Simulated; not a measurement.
# Ir4Y2Si4, r2SCAN: a self-consistent calculation at fixed positions

Program: an electronic-structure code (development build), plane waves with its own PAW datasets. The cell is disordered. It was generated, and needn't be a real material.

## Input

Lengths are in Å, energies in eV and positions fractional. Keys for the starting density, mixing and convergence are left out.

```yaml
crystal:
  lattice:
    - [6.179973, -0.606894, 0.164124]
    - [-0.075566, 5.631217, 1.36757]
    - [-2.012652, -3.660471, 4.186393]
  atoms:
    - { symbol: Ir, position: [0.52591, 0.373569, 0.8139] }
    - { symbol: Ir, position: [0.279859, 0.308264, 0.346377] }
    - { symbol: Ir, position: [0.1055, 0.006242, 0.502619] }
    - { symbol: Ir, position: [0.940651, 0.114649, 0.892967] }
    - { symbol: "Y", position: [0.625794, 0.002811, 0.361278] }
    - { symbol: "Y", position: [0.470557, 0.841357, 0.755703] }
    - { symbol: Si, position: [0.834219, 0.574552, 0.242882] }
    - { symbol: Si, position: [0.904805, 0.468298, 0.777373] }
    - { symbol: Si, position: [0.297668, 0.534508, 0.094598] }
    - { symbol: Si, position: [0.170553, 0.850463, 0.026179] }
kpoints:
  mp_grid: { grid: [3, 4, 4], shift: [0.5, 0.0, 0.0] }
magnetization:
  spin_polarized: false
scf:
  occupations: { method: fermi_dirac }
  lower_state_search: "off"
hamiltonian:
  pseudopotentials: { kind: paw }
  xc: r2scan
basis:
  ecutwfc: 500
```

## Result

- Free energy: -58071.2282 eV per cell, -5807.1228 eV per atom (its zero depends on the PAW datasets)
- Energy extrapolated to zero smearing: -58071.1214 eV per cell
- Valence electrons: 106
- k-points at the start of the run: 26
- Spin: not polarised

Electrons near each atom are the smooth valence density's integral over a sphere (radii in Å: Ir 1.40, Y 1.40, Si 1.40). The spheres may overlap, only waves up to 11 Å⁻¹ are summed, and the values aren't ionic charges.

| Atom | Electrons |
|---|---|
| Ir 1 | 16.28 |
| Ir 2 | 16.26 |
| Ir 3 | 16.11 |
| Ir 4 | 16.15 |
| Y 5 | 9.15 |
| Y 6 | 9.05 |
| Si 7 | 3.29 |
| Si 8 | 3.70 |
| Si 9 | 3.84 |
| Si 10 | 4.08 |

Long-wave Fourier components of the smooth valence density, as its integral over the cell times exp(-iG·r), in electrons:

| h k l | d, Å | Re | Im |
|---|---|---|---|
| 1 0 0 | 5.817 | -2.36 | -12.3 |
| 0 1 0 | 5.074 | 16.4 | -22.9 |
| 0 0 1 | 5.026 | -5.33 | 10.3 |
| 0 1 -1 | 4.928 | -12.3 | -1.32 |
| 1 0 -1 | 4.660 | 10.8 | 18.0 |
| 1 -1 0 | 4.392 | 23.9 | 3.22 |
| 1 1 -1 | 3.946 | 2.17 | -24.5 |
| 1 -1 1 | 3.598 | -4.62 | 4.96 |
| 1 1 0 | 3.431 | 12.4 | -0.41 |
| 1 0 1 | 3.293 | -10.0 | 7.90 |
| 1 -1 -1 | 3.078 | -8.61 | 7.84 |
| 2 0 -1 | 2.993 | 14.9 | -12.3 |
| 0 1 1 | 2.940 | -8.93 | -0.42 |
| 2 0 0 | 2.909 | 12.9 | -3.94 |

This state isn't known to be the ground state.
